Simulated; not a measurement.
# Cs3GaF6, a composed functional: a self-consistent calculation at fixed positions

Program: an electronic-structure code (development build), plane waves with its own PAW datasets. The cell is strained, with displaced atoms. It was generated, and needn't be a real material.

## Input

Lengths are in Å, energies in eV and positions fractional. Keys for the starting density, mixing and convergence are left out.

```yaml
crystal:
  lattice:
    - [0.048135, 4.698149, 4.867349]
    - [4.816432, 0.060517, 4.854966]
    - [4.786089, 4.655424, 0.09086]
  atoms:
    - { symbol: Cs, position: [0.744278, 0.74105, 0.754418] }
    - { symbol: Cs, position: [0.28486, 0.204723, 0.243369] }
    - { symbol: Cs, position: [0.032159, 0.020507, 0.979399] }
    - { symbol: Ga, position: [0.524295, 0.484077, 0.515411] }
    - { symbol: F, position: [0.321126, 0.689296, 0.692585] }
    - { symbol: F, position: [0.698763, 0.320612, 0.687983] }
    - { symbol: F, position: [0.706949, 0.327501, 0.283604] }
    - { symbol: F, position: [0.322215, 0.710099, 0.271391] }
    - { symbol: F, position: [0.723774, 0.717971, 0.247274] }
    - { symbol: F, position: [0.30689, 0.282855, 0.705554] }
kpoints:
  mp_grid: { grid: [2, 2, 2], shift: [0, 0, 0] }
magnetization:
  spin_polarized: false
scf:
  occupations: { method: fermi_dirac }
hamiltonian:
  pseudopotentials: { kind: paw }
  xc:
    exchange: hjs_pbesol
    correlation: pbesol
    exx: { coeff: 0.242, omega: 0.191 }
basis:
  ecutwfc: 420
```

## Result

The hybrid ran on the mesh above. Its free energy and density were then corrected to a 4×4×4 mesh, by adding the change that a PBEsol run showed between the two meshes.

- Free energy: -25418.4896 eV per cell, -2541.8490 eV per atom (its zero depends on the PAW datasets)
- Valence electrons: 82
- k-points at the start of the run: 8
- Spin: not polarised

Electrons near each atom are the smooth valence density's integral over a sphere (radii in Å: Cs 1.40, Ga 1.40, F 0.96). The spheres may overlap, only waves up to 11 Å⁻¹ are summed, and the values aren't ionic charges.

| Atom | Electrons |
|---|---|
| Cs 1 | 6.67 |
| Cs 2 | 6.68 |
| Cs 3 | 6.74 |
| Ga 4 | 13.82 |
| F 5 | 6.76 |
| F 6 | 6.89 |
| F 7 | 6.75 |
| F 8 | 6.72 |
| F 9 | 6.71 |
| F 10 | 6.73 |

Long-wave Fourier components of the smooth valence density, as its integral over the cell times exp(-iG·r), in electrons:

| h k l | d, Å | Re | Im |
|---|---|---|---|
| 1 1 1 | 5.555 | -18.2 | 0.55 |
| 1 0 0 | 5.482 | -19.6 | 1.63 |
| 0 1 0 | 5.460 | -16.3 | -0.81 |
| 0 0 1 | 5.416 | -13.3 | 0.74 |
| 1 1 0 | 4.814 | 19.0 | -6.08 |
| 0 1 1 | 4.777 | 21.6 | 0.20 |
| 1 0 1 | 4.646 | 20.5 | -2.19 |
| 1 2 1 | 3.419 | 13.6 | -0.84 |
| 2 1 1 | 3.380 | 12.6 | -4.72 |
| 1 0 -1 | 3.364 | 11.7 | -0.53 |
| 1 1 2 | 3.336 | 12.0 | -0.57 |
| 1 -1 0 | 3.325 | 14.2 | -5.46 |
| 0 1 -1 | 3.307 | 10.9 | 4.36 |
| 2 2 1 | 2.923 | -6.40 | 1.60 |

This state isn't known to be the ground state.
